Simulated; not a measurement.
# Ta6Al2C4, PBE: a self-consistent calculation at fixed positions

Program: an electronic-structure code (development build), plane waves with its own PAW datasets. The cell matches entry 4307744 of the Crystallography Open Database, at 1.014 times its volume per atom.

## Input

Lengths are in Å, energies in eV and positions fractional. Keys for the starting density, mixing and convergence are left out.

```yaml
crystal:
  lattice:
    - [1.552152, 2.688404, 0.0]
    - [-1.552152, 2.688404, 0.0]
    - [0.0, 0.0, 19.2242]
  atoms:
    - { symbol: Ta, position: [0.3333, 0.3334, 0.13418] }
    - { symbol: Ta, position: [0.6666, 0.6667, 0.63418] }
    - { symbol: Ta, position: [0.3333, 0.3334, 0.36582] }
    - { symbol: Ta, position: [0.6667, 0.6667, 0.86582] }
    - { symbol: Ta, position: [0.0, 0.0, 0.5] }
    - { symbol: Ta, position: [0.0, 0.0, 0.0] }
    - { symbol: Al, position: [0.0, 0.0, 0.75] }
    - { symbol: Al, position: [0.0, 0.0, 0.25] }
    - { symbol: C, position: [0.6667, 0.6666, 0.0683] }
    - { symbol: C, position: [0.3334, 0.3333, 0.5683] }
    - { symbol: C, position: [0.6667, 0.6666, 0.4317] }
    - { symbol: C, position: [0.3333, 0.3333, 0.9317] }
kpoints:
  mp_grid: { grid: [7, 7, 1], shift: [0.0, 0.0, 0.0] }
magnetization:
  spin_polarized: false
scf:
  occupations: { method: gaussian, width: 0.0938 }
  lower_state_search: "off"
hamiltonian:
  pseudopotentials: { kind: paw }
  xc: pbe
basis:
  ecutwfc: 420
```

## Result

- Free energy: -61679.2071 eV per cell, -5139.9339 eV per atom (its zero depends on the PAW datasets)
- Energy extrapolated to zero smearing: -61679.1933 eV per cell
- Valence electrons: 100
- k-points at the start of the run: 16
- Spin: not polarised

Electrons near each atom are the smooth valence density's integral over a sphere (radii in Å: Ta 1.40, Al 1.40, C 1.06). The spheres may overlap, only waves up to 11 Å⁻¹ are summed, and the values aren't ionic charges.

| Atom | Electrons |
|---|---|
| Ta 1 | 11.44 |
| Ta 2 | 11.44 |
| Ta 3 | 11.44 |
| Ta 4 | 11.44 |
| Ta 5 | 11.63 |
| Ta 6 | 11.63 |
| Al 7 | 2.20 |
| Al 8 | 2.20 |
| C 9 | 4.11 |
| C 10 | 4.11 |
| C 11 | 4.11 |
| C 12 | 4.11 |

Long-wave Fourier components of the smooth valence density, as its integral over the cell times exp(-iG·r), in electrons:

| h k l | d, Å | Re | Im |
|---|---|---|---|
| 0 0 2 | 9.612 | 23.3 | 0.00 |
| 0 0 4 | 4.806 | -17.2 | 0.00 |
| 0 0 6 | 3.204 | 13.8 | 0.00 |
| 0 1 0 | 2.688 | -3.60 | 0.00 |
| 1 0 0 | 2.688 | -3.59 | 0.00 |
| 1 1 0 | 2.688 | -3.59 | 0.00 |
| 0 1 1 | 2.663 | -11.5 | 0.01 |
| 0 1 -1 | 2.663 | 11.5 | -0.01 |
| 1 0 1 | 2.663 | -11.5 | 0.00 |
| 1 0 -1 | 2.663 | 11.5 | 0.00 |
| 1 1 1 | 2.663 | 11.5 | 0.00 |
| 1 1 -1 | 2.663 | -11.5 | 0.00 |
| 0 1 2 | 2.589 | 8.93 | 0.00 |
| 0 1 -2 | 2.589 | 8.93 | 0.00 |

This state isn't known to be the ground state.
